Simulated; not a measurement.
# Co3IrMn2, PBE: a self-consistent calculation at fixed positions

Program: an electronic-structure code (development build), plane waves with its own PAW datasets. The cell is a crystal's, with a point defect. It was generated, and needn't be a real material.

## Input

Lengths are in Å, energies in eV and positions fractional. Keys for the starting density, mixing and convergence are left out.

```yaml
crystal:
  lattice:
    - [-0.000334, 3.290015, 3.290151]
    - [3.28988, -7.1e-05, 3.289888]
    - [3.290299, 3.290171, -0.00049]
  atoms:
    - { symbol: Co, position: [0.616621, 0.630671, 0.613202] }
    - { symbol: Co, position: [0.131158, 0.611689, 0.665601] }
    - { symbol: Ir, position: [0.65613, 0.60013, 0.12321] }
    - { symbol: Co, position: [0.626535, 0.116351, 0.627041] }
    - { symbol: Mn, position: [0.00962, 0.005012, 0.992941] }
    - { symbol: Mn, position: [0.252436, 0.256926, 0.241853] }
kpoints:
  mp_grid: { grid: [5, 5, 5], shift: [0.0, 0.0, 0.0] }
magnetization:
  spin_polarized: false
scf:
  occupations: { method: fermi_dirac }
  lower_state_search: "off"
hamiltonian:
  pseudopotentials: { kind: paw }
  xc: pbe
basis:
  ecutwfc: 420
```

## Result

- Free energy: -35108.7155 eV per cell, -5851.4526 eV per atom (its zero depends on the PAW datasets)
- Energy extrapolated to zero smearing: -35108.4927 eV per cell
- Valence electrons: 98
- k-points at the start of the run: 63
- Spin: not polarised

Electrons near each atom are the smooth valence density's integral over a sphere (radii in Å: Co 1.39, Ir 1.40, Mn 1.40). The spheres may overlap, only waves up to 11 Å⁻¹ are summed, and the values aren't ionic charges.

| Atom | Electrons |
|---|---|
| Co 1 | 17.51 |
| Co 2 | 17.62 |
| Ir 3 | 16.58 |
| Co 4 | 17.45 |
| Mn 5 | 14.51 |
| Mn 6 | 14.52 |

Long-wave Fourier components of the smooth valence density, as its integral over the cell times exp(-iG·r), in electrons:

| h k l | d, Å | Re | Im |
|---|---|---|---|
| 0 0 1 | 3.800 | -6.43 | 11.5 |
| 1 0 0 | 3.799 | -5.76 | 6.53 |
| 0 1 0 | 3.799 | -8.22 | 4.81 |
| 1 1 1 | 3.799 | -9.19 | -4.06 |
| 1 1 0 | 3.290 | -1.41 | 2.03 |
| 0 1 1 | 3.290 | -4.10 | -2.31 |
| 1 0 1 | 3.290 | 7.19 | -3.63 |
| 1 0 -1 | 2.327 | 21.0 | -2.49 |
| 0 1 -1 | 2.327 | 20.0 | -0.85 |
| 1 1 2 | 2.326 | 19.6 | -5.95 |
| 1 -1 0 | 2.326 | 13.2 | 0.44 |
| 2 1 1 | 2.326 | 13.8 | -1.41 |
| 1 2 1 | 2.326 | 13.5 | -3.09 |
| 1 1 -1 | 1.984 | 19.3 | -16.1 |

This state isn't known to be the ground state.
